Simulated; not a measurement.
# Ce2IrIn8, r2SCAN: a self-consistent calculation at fixed positions

Program: an electronic-structure code (development build), plane waves with its own PAW datasets. The cell is a crystal's, with a point defect. It was generated, and needn't be a real material.

## Input

Lengths are in Å, energies in eV and positions fractional. Keys for the starting density, mixing and convergence are left out.

```yaml
crystal:
  lattice:
    - [4.715955, 0.004475, -0.000524]
    - [0.004475, 4.726648, -0.004015]
    - [-0.001368, -0.010481, 12.365305]
  atoms:
    - { symbol: Ce, position: [0.00308, 0.019437, 0.516364] }
    - { symbol: Ir, position: [0.910601, 0.026583, 0.797012] }
    - { symbol: Ce, position: [0.01102, 0.967174, 0.19562] }
    - { symbol: In, position: [0.462054, 0.976492, 0.977588] }
    - { symbol: In, position: [0.988912, 0.461756, 0.984866] }
    - { symbol: In, position: [0.974818, 0.552002, 0.63388] }
    - { symbol: In, position: [0.517297, 0.043887, 0.63507] }
    - { symbol: In, position: [0.988916, 0.509565, 0.403215] }
    - { symbol: In, position: [0.498625, 0.043944, 0.390742] }
    - { symbol: In, position: [0.557046, 0.438721, 0.800908] }
    - { symbol: In, position: [0.496379, 0.507241, 0.207602] }
kpoints:
  mp_grid: { grid: [4, 4, 2], shift: [0.0, 0.5, 0.0] }
magnetization:
  spin_polarized: false
scf:
  occupations: { method: methfessel_paxton, width: 0.1856 }
  lower_state_search: standard
hamiltonian:
  pseudopotentials: { kind: paw }
  xc: r2scan
basis:
  ecutwfc: 500
```

## Result

- Free energy: -70019.8598 eV per cell, -6365.4418 eV per atom (its zero depends on the PAW datasets)
- Energy extrapolated to zero smearing: -70019.8704 eV per cell
- Valence electrons: 145
- k-points at the start of the run: 16
- Spin: not polarised

Electrons near each atom are the smooth valence density's integral over a sphere (radii in Å: Ce 1.40, Ir 1.40, In 1.40). The spheres may overlap, only waves up to 11 Å⁻¹ are summed, and the values aren't ionic charges.

| Atom | Electrons |
|---|---|
| Ce 1 | 9.87 |
| Ir 2 | 15.80 |
| Ce 3 | 9.26 |
| In 4 | 11.34 |
| In 5 | 11.35 |
| In 6 | 11.68 |
| In 7 | 11.71 |
| In 8 | 11.69 |
| In 9 | 11.65 |
| In 10 | 11.52 |
| In 11 | 11.45 |

Long-wave Fourier components of the smooth valence density, as its integral over the cell times exp(-iG·r), in electrons:

| h k l | d, Å | Re | Im |
|---|---|---|---|
| 0 0 1 | 12.365 | -7.17 | 12.7 |
| 0 0 2 | 6.183 | -3.88 | 6.05 |
| 0 1 0 | 4.727 | 9.46 | -7.53 |
| 1 0 0 | 4.716 | 7.78 | 11.5 |
| 0 1 -1 | 4.418 | -11.8 | -7.47 |
| 0 1 1 | 4.413 | 0.01 | 7.64 |
| 1 0 -1 | 4.407 | 4.66 | -6.27 |
| 1 0 1 | 4.406 | -19.5 | 4.65 |
| 0 0 3 | 4.122 | 3.09 | -1.41 |
| 0 1 -2 | 3.758 | -2.07 | -0.83 |
| 0 1 2 | 3.752 | 10.7 | 3.11 |
| 1 0 -2 | 3.750 | 12.8 | -7.99 |
| 1 0 2 | 3.749 | 5.66 | -9.92 |
| 1 1 0 | 3.342 | -10.3 | 5.22 |

This state isn't known to be the ground state.
